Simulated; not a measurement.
# Ni4Pr2, PBE: a self-consistent calculation at fixed positions

Program: an electronic-structure code (development build), plane waves with its own PAW datasets. The cell is a known structure type with other elements put in, then strained and with its atoms displaced. It was generated, and needn't be a real material.

## Input

Lengths are in Å, energies in eV and positions fractional. Keys for the starting density, mixing and convergence are left out.

```yaml
crystal:
  lattice:
    - [-0.035943, 3.667558, 3.661201]
    - [3.581898, 0.111604, 3.513654]
    - [3.720783, 3.658895, -0.02728]
  atoms:
    - { symbol: Ni, position: [0.679691, 0.60145, 0.607241] }
    - { symbol: Ni, position: [0.14757, 0.624021, 0.649561] }
    - { symbol: Ni, position: [0.632205, 0.635686, 0.090015] }
    - { symbol: Ni, position: [0.633863, 0.116499, 0.636351] }
    - { symbol: Pr, position: [0.984491, 0.994871, 0.008146] }
    - { symbol: Pr, position: [0.262253, 0.223341, 0.259501] }
kpoints:
  mp_grid: { grid: [4, 5, 4], shift: [0.0, 0.0, 0.5] }
magnetization:
  spin_polarized: false
scf:
  occupations: { method: fermi_dirac }
  lower_state_search: "off"
hamiltonian:
  pseudopotentials: { kind: paw }
  xc: pbe
basis:
  ecutwfc: 420
```

## Result

- Free energy: -37229.3911 eV per cell, -6204.8985 eV per atom (its zero depends on the PAW datasets)
- Energy extrapolated to zero smearing: -37229.0259 eV per cell
- Valence electrons: 98
- k-points at the start of the run: 40
- Spin: not polarised

Electrons near each atom are the smooth valence density's integral over a sphere (radii in Å: Ni 1.38, Pr 1.40). The spheres may overlap, only waves up to 11 Å⁻¹ are summed, and the values aren't ionic charges.

| Atom | Electrons |
|---|---|
| Ni 1 | 17.77 |
| Ni 2 | 17.72 |
| Ni 3 | 17.73 |
| Ni 4 | 17.77 |
| Pr 5 | 10.66 |
| Pr 6 | 10.66 |

Long-wave Fourier components of the smooth valence density, as its integral over the cell times exp(-iG·r), in electrons:

| h k l | d, Å | Re | Im |
|---|---|---|---|
| 1 0 0 | 4.259 | -10.5 | 17.2 |
| 0 0 1 | 4.243 | -10.6 | 17.0 |
| 1 1 1 | 4.204 | -15.3 | -10.7 |
| 0 1 0 | 4.033 | -12.7 | 13.6 |
| 0 1 1 | 3.665 | -0.32 | -0.41 |
| 1 0 1 | 3.605 | -3.46 | 0.93 |
| 1 1 0 | 3.596 | -2.51 | 0.54 |
| 1 0 -1 | 2.632 | 8.06 | -1.63 |
| 1 1 2 | 2.609 | 8.15 | -11.7 |
| 2 1 1 | 2.591 | 10.8 | 10.2 |
| 1 -1 0 | 2.533 | 6.93 | -3.14 |
| 1 2 1 | 2.506 | 7.61 | -2.24 |
| 0 1 -1 | 2.503 | 8.50 | 5.63 |
| 0 1 2 | 2.244 | 13.6 | 21.9 |

This state isn't known to be the ground state.
